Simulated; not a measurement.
# Cu2O4K2, PBE +U: a self-consistent calculation at fixed positions

Program: an electronic-structure code (development build), plane waves with its own PAW datasets. The cell is a known structure type with other elements put in, at an estimated volume. It was generated, and needn't be a real material.

## Input

Lengths are in Å, energies in eV and positions fractional. Keys for the starting density, mixing and convergence are left out.

```yaml
crystal:
  lattice:
    - [4.657327, 0.0, 0.0]
    - [2.328663, -5.85576, 0.0]
    - [0.0, 0.0, -5.290645]
  atoms:
    - { symbol: Cu, position: [0.0, 0.0, 0.75] }
    - { symbol: Cu, position: [0.0, 0.0, 0.25] }
    - { symbol: O, position: [0.104, 0.792, 0.0] }
    - { symbol: O, position: [0.896, 0.208, 0.5] }
    - { symbol: O, position: [0.896, 0.208, 0.0] }
    - { symbol: O, position: [0.104, 0.792, 0.5] }
    - { symbol: K, position: [0.308, 0.384, 0.75] }
    - { symbol: K, position: [0.692, 0.616, 0.25] }
kpoints:
  mp_grid: { grid: [4, 3, 4], shift: [0.0, 0.5, 0.0] }
magnetization:
  spin_polarized: false
scf:
  occupations: { method: methfessel_paxton, width: 0.0118 }
  lower_state_search: "off"
hamiltonian:
  pseudopotentials: { kind: paw }
  xc: pbe
  hubbard:
    projectors: all-electron-ortho-atomic
    sites: [{ species: Cu, l: d, u_eff: 4.14 }]
basis:
  ecutwfc: 420
```

## Result

- Free energy: -18591.5091 eV per cell, -2323.9386 eV per atom (its zero depends on the PAW datasets)
- Energy extrapolated to zero smearing: -18591.5091 eV per cell
- Valence electrons: 80
- k-points at the start of the run: 21
- Spin: not polarised

Electrons near each atom are the smooth valence density's integral over a sphere (radii in Å: Cu 1.40, O 0.95, K 1.40). The spheres may overlap, only waves up to 11 Å⁻¹ are summed, and the values aren't ionic charges.

| Atom | Electrons |
|---|---|
| Cu 1 | 20.26 |
| Cu 2 | 20.26 |
| O 3 | 5.66 |
| O 4 | 5.66 |
| O 5 | 5.66 |
| O 6 | 5.66 |
| K 7 | 7.86 |
| K 8 | 7.86 |

Eigenvalues of the Hubbard occupation matrices (for one spin):

- Cu 1 3d: 0.65 0.97 0.99 0.99 1.00
- Cu 2 3d: 0.65 0.97 0.99 0.99 1.00

Long-wave Fourier components of the smooth valence density, as its integral over the cell times exp(-iG·r), in electrons:

| h k l | d, Å | Re | Im |
|---|---|---|---|
| 0 1 0 | 5.856 | 29.6 | 0.00 |
| 1 0 0 | 4.328 | 44.9 | 0.00 |
| 1 1 0 | 4.328 | 44.9 | 0.00 |
| 0 1 1 | 3.926 | 8.26 | 0.00 |
| 0 1 -1 | 3.926 | -8.26 | 0.00 |
| 1 0 1 | 3.350 | 10.4 | 0.00 |
| 1 0 -1 | 3.350 | -10.4 | 0.00 |
| 1 1 1 | 3.350 | -10.4 | 0.00 |
| 1 1 -1 | 3.350 | 10.4 | 0.00 |
| 1 2 0 | 2.992 | 30.8 | 0.00 |
| 1 -1 0 | 2.992 | 30.8 | 0.00 |
| 0 2 0 | 2.928 | 14.1 | 0.00 |
| 0 0 2 | 2.645 | -19.5 | 0.00 |
| 1 2 1 | 2.604 | 4.07 | 0.00 |

This state isn't known to be the ground state.
